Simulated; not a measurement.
# Sr2MoFeO6, PBE +U: a self-consistent calculation at fixed positions

Program: an electronic-structure code (development build), plane waves with its own PAW datasets. The cell is a slab in vacuum. It was generated, and needn't be a real material.

## Input

Lengths are in Å, energies in eV and positions fractional. Keys for the starting density, mixing and convergence are left out.

```yaml
crystal:
  lattice:
    - [5.599696, 0.0, 0.0]
    - [2.790514, -4.84401, 0.0]
    - [0.0, 0.0, 20.47913754]
  atoms:
    - { symbol: Sr, position: [0.960544, 0.961413, 0.58076414] }
    - { symbol: Sr, position: [0.630751, 0.622851, 0.46884451] }
    - { symbol: Mo, position: [0.290087, 0.294357, 0.52429904] }
    - { symbol: Fe, position: [0.959065, 0.962317, 0.41505654] }
    - { symbol: O, position: [0.642937, 0.118504, 0.46660816] }
    - { symbol: O, position: [0.933886, 0.473625, 0.58494346] }
    - { symbol: O, position: [0.124454, 0.123242, 0.46795852] }
    - { symbol: O, position: [0.129508, 0.626552, 0.46926539] }
    - { symbol: O, position: [0.465275, 0.462546, 0.58242186] }
    - { symbol: O, position: [0.455006, 0.96005, 0.58318696] }
  symmetry: { detect: false, time_reversal: true }
kpoints:
  mp_grid: { grid: [4, 4, 1], shift: [0.5, 0.0, 0.0] }
magnetization:
  spin_polarized: true
scf:
  occupations: { method: gaussian, width: 0.2159 }
  lower_state_search: "off"
hamiltonian:
  pseudopotentials: { kind: paw }
  xc: pbe
  hubbard:
    projectors: all-electron-ortho-atomic
    sites:
      - { species: Fe, l: d, u_eff: 6.57 }
      - { species: Mo, l: d, u_eff: 3.75 }
efield:
  axis: 3
  dipole_correction: true
basis:
  ecutwfc: 420
```

## Result

- Free energy: -19925.1419 eV per cell, -1992.5142 eV per atom (its zero depends on the PAW datasets)
- Energy extrapolated to zero smearing: -19925.1195 eV per cell
- Valence electrons: 86
- k-points at the start of the run: 8
- Spin: collinear
- Total spin moment of the cell: about 4.1 μB

Electrons near each atom are the smooth valence density's integral over a sphere (radii in Å: Sr 1.40, Mo 1.40, Fe 1.40, O 0.95). The spheres may overlap, only waves up to 11 Å⁻¹ are summed, and the values aren't ionic charges. The spin moments are the program's own, from other spheres that don't overlap.

| Atom | Electrons | Spin moment, μB |
|---|---|---|
| Sr 1 | 7.96 | 0.00 |
| Sr 2 | 8.00 | 0.00 |
| Mo 3 | 12.88 | 0.05 |
| Fe 4 | 15.73 | 3.13 |
| O 5 | 5.70 | 0.04 |
| O 6 | 5.48 | -0.03 |
| O 7 | 5.71 | 0.03 |
| O 8 | 5.71 | 0.02 |
| O 9 | 5.51 | -0.02 |
| O 10 | 5.52 | -0.02 |

Long-wave Fourier components of the smooth valence density, as the integral over the cell of the density times exp(-iG·r), in electrons:

| h k l | d, Å | Re | Im |
|---|---|---|---|
| 0 0 1 | 20.479 | -78.5 | 2.39 |
| 0 0 2 | 10.240 | 58.3 | -3.32 |
| 0 0 3 | 6.826 | -31.9 | 1.89 |
| 0 0 4 | 5.120 | 6.62 | 1.77 |
| 1 0 0 | 4.852 | 11.1 | -4.08 |
| 1 1 0 | 4.844 | 5.02 | 10.2 |
| 0 1 0 | 4.844 | 10.7 | -5.01 |
| 1 0 1 | 4.721 | -6.17 | -1.97 |
| 1 0 -1 | 4.721 | -12.1 | 11.1 |
| 1 1 1 | 4.714 | -0.82 | -16.2 |
| 1 1 -1 | 4.714 | -5.89 | -2.35 |
| 0 1 1 | 4.714 | -5.93 | -1.36 |
| 0 1 -1 | 4.714 | -11.6 | 12.1 |
| 1 0 2 | 4.385 | -1.33 | 5.31 |

This state isn't known to be the ground state.
